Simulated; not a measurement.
# Pb6S8, PBE: a self-consistent calculation at fixed positions

Program: an electronic-structure code (development build), plane waves with its own PAW datasets. The cell is a known structure type with other elements put in, then strained and with its atoms displaced. It was generated, and needn't be a real material.

## Input

Lengths are in Å, energies in eV and positions fractional. Keys for the starting density, mixing and convergence are left out.

```yaml
crystal:
  lattice:
    - [0.004796, 5.448582, 5.470109]
    - [5.49719, -0.003914, 5.478819]
    - [5.488762, 5.448864, 0.004514]
  atoms:
    - { symbol: Pb, position: [0.992374, 0.014402, 0.013556] }
    - { symbol: Pb, position: [0.272627, 0.267956, 0.251377] }
    - { symbol: Pb, position: [0.59388, 0.625619, 0.629157] }
    - { symbol: Pb, position: [0.071373, 0.630534, 0.652934] }
    - { symbol: Pb, position: [0.62446, 0.632186, 0.083361] }
    - { symbol: Pb, position: [0.613523, 0.104808, 0.650254] }
    - { symbol: S, position: [0.36571, 0.410872, 0.387953] }
    - { symbol: S, position: [0.44485, 0.83796, 0.872476] }
    - { symbol: S, position: [0.409157, 0.430673, 0.82408] }
    - { symbol: S, position: [0.846646, 0.408186, 0.858538] }
    - { symbol: S, position: [0.874807, 0.392531, 0.403041] }
    - { symbol: S, position: [0.847557, 0.879281, 0.848341] }
    - { symbol: S, position: [0.356169, 0.840911, 0.407883] }
    - { symbol: S, position: [0.848645, 0.868753, 0.417786] }
kpoints:
  mp_grid: { grid: [3, 3, 3], shift: [0.5, 0.5, 0.0] }
magnetization:
  spin_polarized: false
scf:
  occupations: { method: fermi_dirac }
  lower_state_search: "off"
hamiltonian:
  pseudopotentials: { kind: paw }
  xc: pbe
basis:
  ecutwfc: 420
```

## Result

- Free energy: -78648.1180 eV per cell, -5617.7227 eV per atom (its zero depends on the PAW datasets)
- Energy extrapolated to zero smearing: -78648.0115 eV per cell
- Valence electrons: 132
- k-points at the start of the run: 14
- Spin: not polarised

Electrons near each atom are the smooth valence density's integral over a sphere (radii in Å: Pb 1.40, S 1.32). The spheres may overlap, only waves up to 11 Å⁻¹ are summed, and the values aren't ionic charges.

| Atom | Electrons |
|---|---|
| Pb 1 | 12.03 |
| Pb 2 | 12.14 |
| Pb 3 | 12.50 |
| Pb 4 | 12.26 |
| Pb 5 | 12.44 |
| Pb 6 | 12.28 |
| S 7 | 5.45 |
| S 8 | 5.84 |
| S 9 | 5.74 |
| S 10 | 5.61 |
| S 11 | 5.33 |
| S 12 | 5.60 |
| S 13 | 5.34 |
| S 14 | 5.49 |

Long-wave Fourier components of the smooth valence density, as its integral over the cell times exp(-iG·r), in electrons:

| h k l | d, Å | Re | Im |
|---|---|---|---|
| 0 1 0 | 6.325 | -9.17 | 10.7 |
| 1 1 1 | 6.319 | -0.97 | -9.83 |
| 0 0 1 | 6.313 | -4.76 | 13.7 |
| 1 0 0 | 6.312 | -9.49 | 10.2 |
| 0 1 1 | 5.491 | -5.55 | -0.91 |
| 1 1 0 | 5.472 | -1.91 | 1.31 |
| 1 0 1 | 5.451 | -8.83 | 1.02 |
| 1 2 1 | 3.881 | 17.6 | -9.50 |
| 1 0 -1 | 3.871 | 20.3 | 5.25 |
| 1 -1 0 | 3.869 | 19.6 | 3.94 |
| 1 1 2 | 3.867 | 19.4 | -13.0 |
| 0 1 -1 | 3.863 | 20.3 | 1.32 |
| 2 1 1 | 3.860 | 19.8 | -5.99 |
| 0 2 1 | 3.311 | 21.6 | 13.7 |

This state isn't known to be the ground state.
